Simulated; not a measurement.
# OC2NH5, r2SCAN: a self-consistent calculation at fixed positions

Program: an electronic-structure code (development build), plane waves with its own PAW datasets. The system is an isolated atom, molecule or cluster in a periodic box.

## Input

Lengths are in Å, energies in eV and positions fractional. Keys for the starting density, mixing and convergence are left out.

```yaml
crystal:
  lattice:
    - [15.385099, 0.0, 0.0]
    - [0.0, 12.374596, 0.0]
    - [0.0, 0.0, 13.071089]
  atoms:
    - { symbol: O, position: [0.542989742, 0.574557799, 0.478642153] }
    - { symbol: C, position: [0.596794392, 0.485878446, 0.528001656] }
    - { symbol: C, position: [0.46474192, 0.519690481, 0.469295962] }
    - { symbol: "N", position: [0.398747948, 0.54205465, 0.53114847] }
    - { symbol: H, position: [0.568278484, 0.463643311, 0.597227504] }
    - { symbol: H, position: [0.657806872, 0.524851607, 0.536074037] }
    - { symbol: H, position: [0.601378746, 0.425442201, 0.476063568] }
    - { symbol: H, position: [0.449405695, 0.470201784, 0.402772496] }
    - { symbol: H, position: [0.342193128, 0.505746489, 0.515459135] }
kpoints:
  mp_grid: { grid: [1, 1, 1], shift: [0.0, 0.0, 0.0] }
magnetization:
  spin_polarized: false
scf:
  occupations: { method: fermi_dirac }
  lower_state_search: "off"
hamiltonian:
  pseudopotentials: { kind: paw }
  xc: r2scan
basis:
  ecutwfc: 500
```

## Result

- Free energy: -1534.6790 eV per cell, -170.5199 eV per atom (its zero depends on the PAW datasets)
- Energy extrapolated to zero smearing: -1534.6790 eV per cell
- Valence electrons: 24
- k-points at the start of the run: 1
- Spin: not polarised

Electrons near each atom are the smooth valence density's integral over a sphere (radii in Å: O 0.95, C 1.06, N 1.02, H 0.66). The spheres may overlap, only waves up to 11 Å⁻¹ are summed, and the values aren't ionic charges.

| Atom | Electrons |
|---|---|
| O 1 | 5.90 |
| C 2 | 4.73 |
| C 3 | 4.87 |
| N 4 | 5.32 |
| H 5 | 0.94 |
| H 6 | 0.92 |
| H 7 | 0.99 |
| H 8 | 0.88 |
| H 9 | 0.99 |

Long-wave Fourier components of the smooth valence density, as its integral over the cell times exp(-iG·r), in electrons:

| h k l | d, Å | Re | Im |
|---|---|---|---|
| 1 0 0 | 15.385 | -20.5 | 0.65 |
| 0 0 1 | 13.071 | -22.7 | 0.36 |
| 0 1 0 | 12.375 | -22.3 | 3.66 |
| 1 0 1 | 9.961 | 19.3 | -0.59 |
| 1 0 -1 | 9.961 | 19.5 | -0.68 |
| 1 1 0 | 9.643 | 19.5 | -3.82 |
| 1 -1 0 | 9.643 | 18.4 | 2.80 |
| 0 1 1 | 8.986 | 21.3 | -3.97 |
| 0 1 -1 | 8.986 | 20.9 | -3.18 |
| 1 1 1 | 7.760 | -18.5 | 4.04 |
| 1 1 -1 | 7.760 | -18.4 | 3.43 |
| 1 -1 1 | 7.760 | -17.1 | -3.04 |
| 1 -1 -1 | 7.760 | -17.7 | -2.45 |
| 2 0 0 | 7.692 | 11.9 | -1.25 |

This state isn't known to be the ground state.
